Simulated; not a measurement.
# I2Cl4Cs2Ni, PBE with spin-orbit coupling: a self-consistent calculation at fixed positions

Program: an electronic-structure code (development build), plane waves with its own PAW datasets. The cell is a known structure type with other elements put in, then strained and with its atoms displaced. It was generated, and needn't be a real material.

## Input

Lengths are in Å, energies in eV and positions fractional. Keys for the starting density, mixing and convergence are left out.

```yaml
crystal:
  lattice:
    - [-4.238487, 4.137082, 4.640575]
    - [4.196049, -4.038775, 4.513051]
    - [4.19495, 3.995239, -4.551502]
  atoms:
    - { symbol: I, position: [0.347269, 0.34725, 0.003676] }
    - { symbol: I, position: [0.656254, 0.651366, 0.00774] }
    - { symbol: Cl, position: [0.205805, 0.19707, 0.398353] }
    - { symbol: Cl, position: [0.194076, 0.793585, 0.995187] }
    - { symbol: Cl, position: [0.804809, 0.803773, 0.599014] }
    - { symbol: Cl, position: [0.810029, 0.20528, 0.004801] }
    - { symbol: Cs, position: [0.750159, 0.251578, 0.501558] }
    - { symbol: Cs, position: [0.248354, 0.746587, 0.495843] }
    - { symbol: Ni, position: [0.000377, 0.008562, 0.010727] }
kpoints:
  mp_grid: { grid: [3, 3, 3], shift: [0.0, 0.5, 0.5] }
magnetization:
  noncollinear: true
  spin_orbit: true
scf:
  occupations: { method: fermi_dirac, width: 0.0145 }
hamiltonian:
  pseudopotentials: { kind: paw_fr }
  xc: pbe
basis:
  ecutwfc: 420
```

## Result

- Free energy: -36549.5768 eV per cell, -4061.0641 eV per atom (its zero depends on the PAW datasets)
- Energy extrapolated to zero smearing: -36549.5768 eV per cell
- Valence electrons: 98
- k-points at the start of the run: 14
- Spin: spinor wavefunctions, with every site's spin moment under 0.01 μB

Electrons near each atom are the smooth valence density's integral over a sphere (radii in Å: I 1.40, Cl 1.28, Cs 1.40, Ni 1.38). The spheres may overlap, only waves up to 11 Å⁻¹ are summed, and the values aren't ionic charges.

| Atom | Electrons |
|---|---|
| I 1 | 15.03 |
| I 2 | 15.03 |
| Cl 3 | 6.18 |
| Cl 4 | 6.15 |
| Cl 5 | 6.15 |
| Cl 6 | 6.18 |
| Cs 7 | 6.68 |
| Cs 8 | 6.67 |
| Ni 9 | 17.40 |

Long-wave Fourier components of the smooth valence density, as its integral over the cell times exp(-iG·r), in electrons:

| h k l | d, Å | Re | Im |
|---|---|---|---|
| 1 0 -1 | 6.213 | 7.48 | 0.41 |
| 0 1 0 | 6.157 | 6.59 | -0.93 |
| 1 0 0 | 6.145 | 7.97 | -0.03 |
| 0 1 -1 | 6.014 | 6.37 | -0.50 |
| 1 -1 0 | 5.869 | 34.9 | 0.20 |
| 0 0 1 | 5.809 | 34.7 | -2.32 |
| 1 1 -1 | 4.576 | 16.9 | -0.67 |
| 1 -1 -1 | 4.195 | 34.1 | 2.66 |
| 1 -1 1 | 4.065 | 33.7 | -1.14 |
| 2 0 -1 | 3.648 | 16.7 | 0.34 |
| 1 1 0 | 3.611 | 16.3 | -0.52 |
| 1 1 -2 | 3.579 | 16.6 | 0.90 |
| 0 2 -1 | 3.571 | 16.5 | -1.06 |
| 2 -1 -1 | 3.487 | -2.87 | 1.57 |

This state isn't known to be the ground state.
